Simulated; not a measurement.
# CuO, PBE +U: a self-consistent calculation at fixed positions

Program: an electronic-structure code (development build), plane waves with its own PAW datasets. The cell is a known structure type with other elements put in, at an estimated volume. It was generated, and needn't be a real material.

## Input

Lengths are in Å, energies in eV and positions fractional. Keys for the starting density, mixing and convergence are left out.

```yaml
crystal:
  lattice:
    - [0.0, 2.13274107, 2.13274107]
    - [2.13274107, 0.0, 2.13274107]
    - [2.13274107, 2.13274107, 0.0]
  atoms:
    - { symbol: Cu, position: [0.0, 0.0, 0.0], spin: 1.0 }
    - { symbol: O, position: [0.5, 0.5, 0.5] }
kpoints:
  mp_grid: { grid: [7, 7, 7], shift: [0.0, 0.0, 0.0] }
magnetization:
  spin_polarized: true
scf:
  occupations: { method: fermi_dirac }
hamiltonian:
  pseudopotentials: { kind: paw }
  xc: pbe
  hubbard:
    projectors: all-electron-ortho-atomic
    sites: [{ species: Cu, l: d, u_eff: 2.27 }]
basis:
  ecutwfc: 420
```

## Result

- Free energy: -7190.4184 eV per cell, -3595.2092 eV per atom (its zero depends on the PAW datasets)
- Energy extrapolated to zero smearing: -7190.4005 eV per cell
- Valence electrons: 25
- k-points at the start of the run: 20
- Spin: collinear
- Total spin moment of the cell: about 0.6 μB

Electrons near each atom are the smooth valence density's integral over a sphere (radii in Å: Cu 1.40, O 0.95). The spheres may overlap, only waves up to 11 Å⁻¹ are summed, and the values aren't ionic charges. The spin moments are the program's own, from other spheres that don't overlap.

| Atom | Electrons | Spin moment, μB |
|---|---|---|
| Cu 1 | 18.53 | 0.35 |
| O 2 | 5.58 | 0.23 |

Eigenvalues of the Hubbard occupation matrices (spin up; spin down):

- Cu 1 3d: 0.95 0.95 1.00 1.00 1.00; 0.79 0.79 1.00 1.00 1.00

Long-wave Fourier components of the smooth valence density, as its integral over the cell times exp(-iG·r), in electrons:

| h k l | d, Å | Re | Im |
|---|---|---|---|
| 0 0 1 | 2.463 | 9.34 | 0.00 |
| 0 1 0 | 2.463 | 9.34 | 0.00 |
| 1 0 0 | 2.463 | 9.34 | 0.00 |
| 1 1 1 | 2.463 | 9.34 | 0.00 |
| 0 1 1 | 2.133 | 15.2 | 0.00 |
| 1 0 1 | 2.133 | 15.2 | 0.00 |
| 1 1 0 | 2.133 | 15.2 | 0.00 |
| 0 1 -1 | 1.508 | 10.5 | 0.00 |
| 1 0 -1 | 1.508 | 10.5 | 0.00 |
| 1 1 2 | 1.508 | 10.5 | 0.00 |
| 1 2 1 | 1.508 | 10.5 | 0.00 |
| 1 -1 0 | 1.508 | 10.5 | 0.00 |
| 2 1 1 | 1.508 | 10.5 | 0.00 |
| 0 1 2 | 1.286 | 5.84 | 0.00 |

This state isn't known to be the ground state.
